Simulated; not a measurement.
# Dy4Mn4, PBE: a self-consistent calculation at fixed positions

Program: an electronic-structure code (development build), plane waves with its own PAW datasets. The cell is a known structure type with other elements put in, at an estimated volume. It was generated, and needn't be a real material.

## Input

Lengths are in Å, energies in eV and positions fractional. Keys for the starting density, mixing and convergence are left out.

```yaml
crystal:
  lattice:
    - [-3.27283377, 3.27283377, 3.97658519]
    - [3.27283377, -3.27283377, 3.97658519]
    - [3.27283377, 3.27283377, -3.97658519]
  atoms:
    - { symbol: Dy, position: [0.19, 0.19, 0.0], spin: 5.0 }
    - { symbol: Dy, position: [0.81, 0.81, 0.0], spin: -5.0 }
    - { symbol: Dy, position: [0.75, 0.25, 0.5], spin: 5.0 }
    - { symbol: Dy, position: [0.25, 0.75, 0.5], spin: -5.0 }
    - { symbol: Mn, position: [0.3, 0.3, 0.6], spin: 4.5 }
    - { symbol: Mn, position: [0.3, 0.7, 0.0], spin: -4.5 }
    - { symbol: Mn, position: [0.7, 0.7, 0.4], spin: 4.5 }
    - { symbol: Mn, position: [0.7, 0.3, 0.0], spin: -4.5 }
kpoints:
  mp_grid: { grid: [4, 4, 4], shift: [0.0, 0.0, 0.0] }
magnetization:
  spin_polarized: true
scf:
  occupations: { method: fermi_dirac }
hamiltonian:
  pseudopotentials: { kind: paw }
  xc: pbe
basis:
  ecutwfc: 420
```

## Result

- Free energy: -58014.9030 eV per cell, -7251.8629 eV per atom (its zero depends on the PAW datasets)
- Energy extrapolated to zero smearing: -58014.5008 eV per cell
- Valence electrons: 140
- k-points at the start of the run: 36 (the crystal's symmetry wasn't imposed)
- Spin: collinear
- Total spin moment of the cell: about 0.0 μB

Electrons near each atom are the smooth valence density's integral over a sphere (radii in Å: Dy 1.40, Mn 1.40). The spheres may overlap, only waves up to 11 Å⁻¹ are summed, and the values aren't ionic charges. The spin moments are the program's own, from other spheres that don't overlap.

| Atom | Electrons | Spin moment, μB |
|---|---|---|
| Dy 1 | 17.95 | 4.71 |
| Dy 2 | 17.95 | -4.71 |
| Dy 3 | 17.89 | 4.72 |
| Dy 4 | 17.89 | -4.72 |
| Mn 5 | 14.27 | 3.19 |
| Mn 6 | 14.27 | -3.19 |
| Mn 7 | 14.27 | 3.18 |
| Mn 8 | 14.27 | -3.18 |

Long-wave Fourier components of the smooth valence density, as its integral over the cell times exp(-iG·r), in electrons:

| h k l | d, Å | Re | Im |
|---|---|---|---|
| 0 1 0 | 5.054 | -3.91 | 0.00 |
| 0 1 -1 | 5.054 | -3.92 | 0.00 |
| 1 0 0 | 5.054 | -3.92 | 0.00 |
| 1 0 -1 | 5.054 | -3.91 | 0.00 |
| 0 0 1 | 4.628 | 4.86 | 0.00 |
| 1 -1 0 | 4.628 | 4.86 | 0.00 |
| 1 1 -1 | 3.977 | -3.60 | 0.00 |
| 1 -1 1 | 3.273 | 18.0 | 0.00 |
| 1 -1 -1 | 3.273 | 18.0 | 0.00 |
| 0 2 -1 | 3.016 | 10.8 | 0.00 |
| 1 1 0 | 3.016 | 10.8 | 0.00 |
| 1 1 -2 | 3.016 | 10.8 | 0.00 |
| 2 0 -1 | 3.016 | 10.8 | 0.00 |
| 0 1 1 | 2.747 | 18.4 | -0.01 |

This state isn't known to be the ground state. An open f shell has many self-consistent states, and a run often ends in a higher one.
